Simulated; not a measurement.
# O4CaGeLi2, a composed functional: a self-consistent calculation at fixed positions

Program: an electronic-structure code (development build), plane waves with its own PAW datasets. The cell is strained, with displaced atoms. It was generated, and needn't be a real material.

## Input

Lengths are in Å, energies in eV and positions fractional. Keys for the starting density, mixing and convergence are left out.

```yaml
crystal:
  lattice:
    - [-2.593744, 2.543744, 3.432316]
    - [2.421649, -2.60715, 3.34759]
    - [2.625936, 2.639342, -3.481743]
  atoms:
    - { symbol: O, position: [0.350491, 0.360721, 0.388902] }
    - { symbol: O, position: [0.662306, 0.051087, 0.012628] }
    - { symbol: O, position: [0.95949, 0.95613, 0.607759] }
    - { symbol: O, position: [0.066282, 0.654004, 0.004967] }
    - { symbol: Ca, position: [0.485351, 0.484237, 0.99237] }
    - { symbol: Ge, position: [0.009163, 0.001344, 0.024739] }
    - { symbol: Li, position: [0.781845, 0.26189, 0.521031] }
    - { symbol: Li, position: [0.253264, 0.740944, 0.496518] }
kpoints:
  mp_grid: { grid: [5, 5, 5], shift: [0.5, 0.5, 0.5] }
magnetization:
  spin_polarized: false
scf:
  occupations: { method: cold, width: 0.0345 }
  lower_state_search: "off"
hamiltonian:
  pseudopotentials: { kind: paw }
  xc: { exchange: { slater: 0.22, b88: 0.78 }, correlation: lyp }
basis:
  ecutwfc: 420
```

## Result

- Free energy: -8759.2976 eV per cell, -1094.9122 eV per atom (its zero depends on the PAW datasets)
- Energy extrapolated to zero smearing: -8759.2976 eV per cell
- Valence electrons: 54
- k-points at the start of the run: 63
- Spin: not polarised

Electrons near each atom are the smooth valence density's integral over a sphere (radii in Å: O 0.95, Ca 1.40, Ge 1.40, Li 1.40). The spheres may overlap, only waves up to 11 Å⁻¹ are summed, and the values aren't ionic charges.

| Atom | Electrons |
|---|---|
| O 1 | 5.80 |
| O 2 | 5.77 |
| O 3 | 5.69 |
| O 4 | 5.82 |
| Ca 5 | 8.49 |
| Ge 6 | 15.12 |
| Li 7 | 3.80 |
| Li 8 | 3.85 |

Long-wave Fourier components of the smooth valence density, as the integral over the cell of the density times exp(-iG·r), in electrons:

| h k l | d, Å | Re | Im |
|---|---|---|---|
| 0 1 -1 | 4.152 | 7.97 | 0.82 |
| 1 0 -1 | 4.149 | 7.62 | 0.03 |
| 1 0 0 | 4.079 | 8.43 | -1.88 |
| 0 1 0 | 3.948 | 7.37 | -0.69 |
| 0 0 1 | 3.635 | 14.9 | -1.71 |
| 1 -1 0 | 3.593 | 14.6 | 0.70 |
| 1 1 -1 | 3.386 | 5.66 | 2.47 |
| 1 -1 1 | 2.591 | 4.37 | -1.49 |
| 1 1 -2 | 2.542 | 16.7 | 15.7 |
| 1 -1 -1 | 2.521 | 3.83 | 0.54 |
| 2 0 -1 | 2.494 | 14.9 | -13.5 |
| 0 2 -1 | 2.435 | 15.1 | -10.8 |
| 1 1 0 | 2.418 | 17.0 | 13.1 |
| 0 1 -2 | 2.219 | 1.74 | 9.82 |

This state isn't known to be the ground state.
